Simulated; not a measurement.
# Yb2Ge4Al4, r2SCAN: a self-consistent calculation at fixed positions

Program: an electronic-structure code (development build), plane waves with its own PAW datasets. The cell matches entry 1519095 of the Crystallography Open Database, at 1.012 times its volume per atom.

## Input

Lengths are in Å, energies in eV and positions fractional. Keys for the starting density, mixing and convergence are left out.

```yaml
crystal:
  lattice:
    - [2.09806625, 3.63395718, 0.0]
    - [-2.09806625, 3.63395718, 7.09798053]
    - [4.1961325, 0.0, 7.09798053]
  atoms:
    - { symbol: Yb, position: [0.0, 0.0, 0.0] }
    - { symbol: Yb, position: [0.5, 0.5, 0.5] }
    - { symbol: Ge, position: [0.37075, 0.29592, 0.96258] }
    - { symbol: Ge, position: [0.87075, 0.79592, 0.46258] }
    - { symbol: Ge, position: [0.12925, 0.20408, 0.53742] }
    - { symbol: Ge, position: [0.62925, 0.70408, 0.03742] }
    - { symbol: Al, position: [0.18385, 0.48282, 0.14948] }
    - { symbol: Al, position: [0.68385, 0.98282, 0.64948] }
    - { symbol: Al, position: [0.31615, 0.01718, 0.35052] }
    - { symbol: Al, position: [0.81615, 0.51718, 0.85052] }
kpoints:
  mp_grid: { grid: [5, 3, 3], shift: [0.5, 0.0, 0.0] }
magnetization:
  spin_polarized: true
scf:
  occupations: { method: fermi_dirac }
hamiltonian:
  pseudopotentials: { kind: paw }
  xc: r2scan
basis:
  ecutwfc: 500
```

## Result

- Free energy: -46989.9112 eV per cell, -4698.9911 eV per atom (its zero depends on the PAW datasets)
- Energy extrapolated to zero smearing: -46989.8252 eV per cell
- Valence electrons: 116
- k-points at the start of the run: 23
- Spin: collinear, with every site's spin moment under 0.01 μB

Electrons near each atom are the smooth valence density's integral over a sphere (radii in Å: Yb 1.40, Ge 1.40, Al 1.40). The spheres may overlap, only waves up to 11 Å⁻¹ are summed, and the values aren't ionic charges.

| Atom | Electrons |
|---|---|
| Yb 1 | 22.03 |
| Yb 2 | 22.03 |
| Ge 3 | 13.27 |
| Ge 4 | 13.27 |
| Ge 5 | 13.27 |
| Ge 6 | 13.27 |
| Al 7 | 2.10 |
| Al 8 | 2.10 |
| Al 9 | 2.10 |
| Al 10 | 2.10 |

Long-wave Fourier components of the smooth valence density, as its integral over the cell times exp(-iG·r), in electrons:

| h k l | d, Å | Re | Im |
|---|---|---|---|
| 0 1 1 | 7.098 | 35.3 | 0.00 |
| 0 1 -1 | 3.634 | 12.9 | 0.00 |
| 1 0 1 | 3.634 | 12.9 | 0.00 |
| 1 1 0 | 3.634 | 12.9 | 0.00 |
| 0 2 2 | 3.549 | -6.88 | 0.00 |
| 0 0 2 | 3.235 | 69.8 | 0.00 |
| 0 2 0 | 3.235 | 2.68 | 0.00 |
| 1 0 -1 | 3.235 | 2.67 | 0.00 |
| 1 -1 0 | 3.235 | 69.8 | 0.00 |
| 1 1 2 | 3.235 | 2.67 | 0.00 |
| 1 2 1 | 3.235 | 69.8 | 0.00 |
| 0 1 3 | 2.539 | 44.2 | 0.00 |
| 0 3 1 | 2.539 | 49.7 | 0.00 |
| 1 -2 -1 | 2.539 | 44.2 | 0.00 |

This state isn't known to be the ground state.
